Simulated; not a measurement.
# Ga2Yb3S8W, r2SCAN: a self-consistent calculation at fixed positions

Program: an electronic-structure code (development build), plane waves with its own PAW datasets. The cell is a known structure type with other elements put in, then strained and with its atoms displaced. It was generated, and needn't be a real material.

## Input

Lengths are in Å, energies in eV and positions fractional. Keys for the starting density, mixing and convergence are left out.

```yaml
crystal:
  lattice:
    - [3.918401, 6.604396, 0.017666]
    - [-3.734862, 6.49843, -0.142548]
    - [0.128323, -0.057749, 6.336612]
  atoms:
    - { symbol: Ga, position: [0.646328, 0.671456, 0.402378] }
    - { symbol: Ga, position: [0.352117, 0.328718, 0.611358] }
    - { symbol: Yb, position: [0.509204, 0.487066, 0.018663] }
    - { symbol: Yb, position: [0.995714, 0.52131, 0.014296] }
    - { symbol: Yb, position: [0.499304, 0.011487, 0.998019] }
    - { symbol: S, position: [0.673331, 0.667143, 0.750425] }
    - { symbol: S, position: [0.325181, 0.350001, 0.24796] }
    - { symbol: S, position: [0.357671, 0.804735, 0.226953] }
    - { symbol: S, position: [0.827659, 0.364263, 0.259474] }
    - { symbol: S, position: [0.815552, 0.82533, 0.217593] }
    - { symbol: S, position: [0.162784, 0.153748, 0.761629] }
    - { symbol: S, position: [0.188398, 0.64478, 0.759626] }
    - { symbol: S, position: [0.635988, 0.192932, 0.777422] }
    - { symbol: W, position: [0.986736, 0.995018, 0.531199] }
kpoints:
  mp_grid: { grid: [3, 3, 3], shift: [0.0, 0.0, 0.5] }
magnetization:
  spin_polarized: false
scf:
  occupations: { method: fermi_dirac, width: 0.0162 }
  lower_state_search: standard
hamiltonian:
  pseudopotentials: { kind: paw }
  xc: r2scan
basis:
  ecutwfc: 500
```

## Result

- Free energy: -66655.1930 eV per cell, -4761.0852 eV per atom (its zero depends on the PAW datasets)
- Energy extrapolated to zero smearing: -66655.1899 eV per cell
- Valence electrons: 160
- k-points at the start of the run: 14
- Spin: not polarised

Electrons near each atom are the smooth valence density's integral over a sphere (radii in Å: Ga 1.40, Yb 1.40, S 1.32, W 1.40). The spheres may overlap, only waves up to 11 Å⁻¹ are summed, and the values aren't ionic charges.

| Atom | Electrons |
|---|---|
| Ga 1 | 12.44 |
| Ga 2 | 12.29 |
| Yb 3 | 22.36 |
| Yb 4 | 22.25 |
| Yb 5 | 22.20 |
| S 6 | 5.48 |
| S 7 | 5.51 |
| S 8 | 5.48 |
| S 9 | 5.48 |
| S 10 | 5.54 |
| S 11 | 5.30 |
| S 12 | 5.44 |
| S 13 | 5.59 |
| W 14 | 11.75 |

Long-wave Fourier components of the smooth valence density, as its integral over the cell times exp(-iG·r), in electrons:

| h k l | d, Å | Re | Im |
|---|---|---|---|
| 1 0 0 | 6.686 | -26.2 | 2.63 |
| 1 1 0 | 6.549 | -20.4 | 4.84 |
| 0 1 0 | 6.523 | -24.0 | 0.85 |
| 0 0 1 | 6.332 | 37.5 | -1.08 |
| 1 0 1 | 4.659 | -8.46 | 2.38 |
| 0 1 -1 | 4.649 | -33.3 | -7.59 |
| 1 1 -1 | 4.597 | -10.3 | 2.60 |
| 1 0 -1 | 4.538 | -31.3 | -1.42 |
| 1 1 1 | 4.508 | -34.5 | 6.10 |
| 0 1 1 | 4.444 | -7.31 | 6.61 |
| 2 1 0 | 3.838 | 10.1 | -0.24 |
| 1 -1 0 | 3.823 | 11.1 | -5.88 |
| 1 2 0 | 3.746 | 10.3 | -3.59 |
| 2 0 0 | 3.343 | 42.7 | 0.27 |

This state isn't known to be the ground state.
